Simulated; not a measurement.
# N2Ti2I2, a composed functional: a self-consistent calculation at fixed positions

Program: an electronic-structure code (development build), plane waves with its own PAW datasets. The cell is strained, with displaced atoms. It was generated, and needn't be a real material.

## Input

Lengths are in Å, energies in eV and positions fractional. Keys for the starting density, mixing and convergence are left out.

```yaml
crystal:
  lattice:
    - [3.846851, -0.013998, 0.002928]
    - [-0.012485, 3.423954, -0.007527]
    - [0.006653, -0.019176, 8.694665]
  atoms:
    - { symbol: "N", position: [0.992902, 0.975504, 0.976398] }
    - { symbol: "N", position: [0.503117, 0.479504, 0.003787] }
    - { symbol: Ti, position: [0.006607, 0.480647, 0.083526], spin: 1.0 }
    - { symbol: Ti, position: [0.514505, 0.0121, 0.915884], spin: 1.0 }
    - { symbol: I, position: [0.014808, 0.998008, 0.319978] }
    - { symbol: I, position: [0.503331, 0.474979, 0.67614] }
kpoints:
  mp_grid: { grid: [3, 3, 1], shift: [0, 0, 0] }
magnetization:
  spin_polarized: true
scf:
  occupations: { method: fermi_dirac }
hamiltonian:
  pseudopotentials: { kind: paw }
  xc:
    exchange: pbe
    correlation: pbe
    exx: { coeff: 0.18, omega: 0.288 }
basis:
  ecutwfc: 420
```

## Result

The hybrid ran on the mesh above. Its free energy and density were then corrected to a 5×5×2 mesh, by adding the change that a PBE run showed between the two meshes.

- Free energy: -20805.0060 eV per cell, -3467.5010 eV per atom (its zero depends on the PAW datasets)
- Valence electrons: 68
- k-points at the start of the run: 5
- Spin: collinear, with every site's spin moment under 0.01 μB

Electrons near each atom are the smooth valence density's integral over a sphere (radii in Å: N 1.02, Ti 1.40, I 1.40). The spheres may overlap, only waves up to 11 Å⁻¹ are summed, and the values aren't ionic charges.

| Atom | Electrons |
|---|---|
| N 1 | 5.13 |
| N 2 | 5.19 |
| Ti 3 | 11.68 |
| Ti 4 | 12.12 |
| I 5 | 15.23 |
| I 6 | 15.24 |

Long-wave Fourier components of the smooth valence density, as its integral over the cell times exp(-iG·r), in electrons:

| h k l | d, Å | Re | Im |
|---|---|---|---|
| 0 0 1 | 8.695 | 14.9 | 0.51 |
| 0 0 2 | 4.347 | 1.16 | 0.67 |
| 1 0 0 | 3.847 | -0.05 | -0.18 |
| 1 0 1 | 3.520 | -1.49 | -27.1 |
| 1 0 -1 | 3.516 | 2.00 | 28.9 |
| 0 1 0 | 3.424 | 0.19 | -3.13 |
| 0 1 -1 | 3.191 | -1.18 | 10.4 |
| 0 1 1 | 3.181 | 1.52 | -11.5 |
| 0 0 3 | 2.898 | 25.6 | 1.95 |
| 1 0 2 | 2.883 | -0.46 | 5.11 |
| 1 0 -2 | 2.879 | -0.47 | -3.40 |
| 0 1 -2 | 2.696 | 1.07 | -26.6 |
| 0 1 2 | 2.684 | -2.25 | 26.8 |
| 1 -1 0 | 2.567 | 10.8 | -2.15 |

This state isn't known to be the ground state.
